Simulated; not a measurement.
# H4Ge2, a composed functional: a self-consistent calculation at fixed positions

Program: an electronic-structure code (development build), plane waves with its own PAW datasets. The cell is a known structure type with other elements put in, at an estimated volume. It was generated, and needn't be a real material.

## Input

Lengths are in Å, energies in eV and positions fractional. Keys for the starting density, mixing and convergence are left out.

```yaml
crystal:
  lattice:
    - [3.011784, 0.0, 0.0]
    - [0.0, 3.011784, 0.0]
    - [0.0, 0.0, 6.168541]
  atoms:
    - { symbol: H, position: [0.0, 0.5, 0.33] }
    - { symbol: H, position: [0.5, 0.0, 0.67] }
    - { symbol: H, position: [0.0, 0.0, 0.0] }
    - { symbol: H, position: [0.5, 0.5, 0.0] }
    - { symbol: Ge, position: [0.0, 0.5, 0.735] }
    - { symbol: Ge, position: [0.5, 0.0, 0.265] }
kpoints:
  mp_grid: { grid: [4, 4, 2], shift: [0, 0, 0] }
magnetization:
  spin_polarized: false
scf:
  occupations: { method: fermi_dirac }
hamiltonian:
  pseudopotentials: { kind: paw }
  xc: { preset: r2scan0, exx: 0.147 }
basis:
  ecutwfc: 500
```

## Result

The hybrid ran on the mesh above. Its free energy and density were then corrected to a 6×6×3 mesh, by adding the change that an r2SCAN run showed between the two meshes.

- Free energy: -8663.2393 eV per cell, -1443.8732 eV per atom (its zero depends on the PAW datasets)
- Valence electrons: 32
- k-points at the start of the run: 12
- Spin: not polarised

Electrons near each atom are the smooth valence density's integral over a sphere (radii in Å: H 0.66, Ge 1.40). The spheres may overlap, only waves up to 11 Å⁻¹ are summed, and the values aren't ionic charges.

| Atom | Electrons |
|---|---|
| H 1 | 0.58 |
| H 2 | 0.58 |
| H 3 | 0.56 |
| H 4 | 0.56 |
| Ge 5 | 12.62 |
| Ge 6 | 12.62 |

Long-wave Fourier components of the smooth valence density, as its integral over the cell times exp(-iG·r), in electrons:

| h k l | d, Å | Re | Im |
|---|---|---|---|
| 0 0 1 | 6.168 | -1.39 | 0.00 |
| 0 0 2 | 3.084 | -18.5 | 0.00 |
| 0 1 1 | 2.706 | 0.00 | -16.9 |
| 0 1 -1 | 2.706 | 0.00 | 16.9 |
| 1 0 1 | 2.706 | 0.00 | 16.9 |
| 1 0 -1 | 2.706 | 0.00 | -16.9 |
| 0 1 2 | 2.155 | 0.00 | 2.16 |
| 0 1 -2 | 2.155 | 0.00 | -2.16 |
| 1 0 2 | 2.155 | 0.00 | -2.16 |
| 1 0 -2 | 2.155 | 0.00 | 2.16 |
| 1 1 0 | 2.130 | -15.3 | 0.00 |
| 1 -1 0 | 2.130 | -15.3 | 0.00 |
| 0 0 3 | 2.056 | 5.97 | 0.00 |
| 1 1 1 | 2.013 | 2.64 | 0.00 |

This state isn't known to be the ground state.
